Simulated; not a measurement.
# Mn2Sb2S4Mo2, RPBE: a self-consistent calculation at fixed positions

Program: an electronic-structure code (development build), plane waves with its own PAW datasets. The cell is a slab in vacuum. It was generated, and needn't be a real material.

## Input

Lengths are in Å, energies in eV and positions fractional. Keys for the starting density, mixing and convergence are left out.

```yaml
crystal:
  lattice:
    - [8.545216, 0.0, 0.0]
    - [0.083136, 9.309299, 0.0]
    - [0.0, 0.0, 18.18088256]
  atoms:
    - { symbol: Mn, position: [0.845787, 0.501287, 0.50219839] }
    - { symbol: Sb, position: [0.475766, 0.818435, 0.48271868] }
    - { symbol: Sb, position: [0.223245, 0.190083, 0.5146709] }
    - { symbol: S, position: [0.758333, 0.763261, 0.46752406] }
    - { symbol: S, position: [0.927779, 0.249067, 0.53247594] }
    - { symbol: Mo, position: [0.539198, 0.428198, 0.51403618] }
    - { symbol: Mo, position: [0.142669, 0.585294, 0.48916538] }
    - { symbol: S, position: [0.519855, 0.058353, 0.50963668] }
    - { symbol: S, position: [0.142065, 0.957419, 0.48905505] }
    - { symbol: Mn, position: [0.846977, 0.00615, 0.49811489] }
kpoints:
  mp_grid: { grid: [2, 2, 1], shift: [0.5, 0.0, 0.0] }
magnetization:
  spin_polarized: false
scf:
  occupations: { method: gaussian, width: 0.1324 }
  lower_state_search: "off"
hamiltonian:
  pseudopotentials: { kind: paw }
  xc: rpbe
efield:
  axis: 3
  dipole_correction: true
basis:
  ecutwfc: 420
```

## Result

- Free energy: -34324.1787 eV per cell, -3432.4179 eV per atom (its zero depends on the PAW datasets)
- Energy extrapolated to zero smearing: -34323.9882 eV per cell
- Valence electrons: 112
- k-points at the start of the run: 2
- Spin: not polarised

Electrons near each atom are the smooth valence density's integral over a sphere (radii in Å: Mn 1.40, Sb 1.40, S 1.32, Mo 1.40). The spheres may overlap, only waves up to 11 Å⁻¹ are summed, and the values aren't ionic charges.

| Atom | Electrons |
|---|---|
| Mn 1 | 14.07 |
| Sb 2 | 13.03 |
| Sb 3 | 13.00 |
| S 4 | 5.24 |
| S 5 | 5.22 |
| Mo 6 | 12.09 |
| Mo 7 | 12.10 |
| S 8 | 5.30 |
| S 9 | 5.28 |
| Mn 10 | 13.97 |

Long-wave Fourier components of the smooth valence density, as its integral over the cell times exp(-iG·r), in electrons:

| h k l | d, Å | Re | Im |
|---|---|---|---|
| 0 0 1 | 18.181 | -109 | 0.02 |
| 0 1 0 | 9.309 | -0.91 | -0.32 |
| 0 0 2 | 9.090 | 102 | -0.04 |
| 1 0 0 | 8.545 | 3.68 | 5.09 |
| 0 1 1 | 8.286 | 6.81 | -0.59 |
| 0 1 -1 | 8.286 | -4.88 | 1.24 |
| 1 0 1 | 7.733 | -3.33 | -4.57 |
| 1 0 -1 | 7.733 | -4.00 | -5.49 |
| 0 1 2 | 6.504 | -12.0 | 1.40 |
| 0 1 -2 | 6.504 | 9.77 | -2.07 |
| 1 1 0 | 6.323 | -7.32 | -9.71 |
| 1 -1 0 | 6.267 | 3.23 | 3.72 |
| 1 0 2 | 6.226 | 3.05 | 4.04 |
| 1 0 -2 | 6.226 | 4.25 | 5.68 |

This state isn't known to be the ground state.
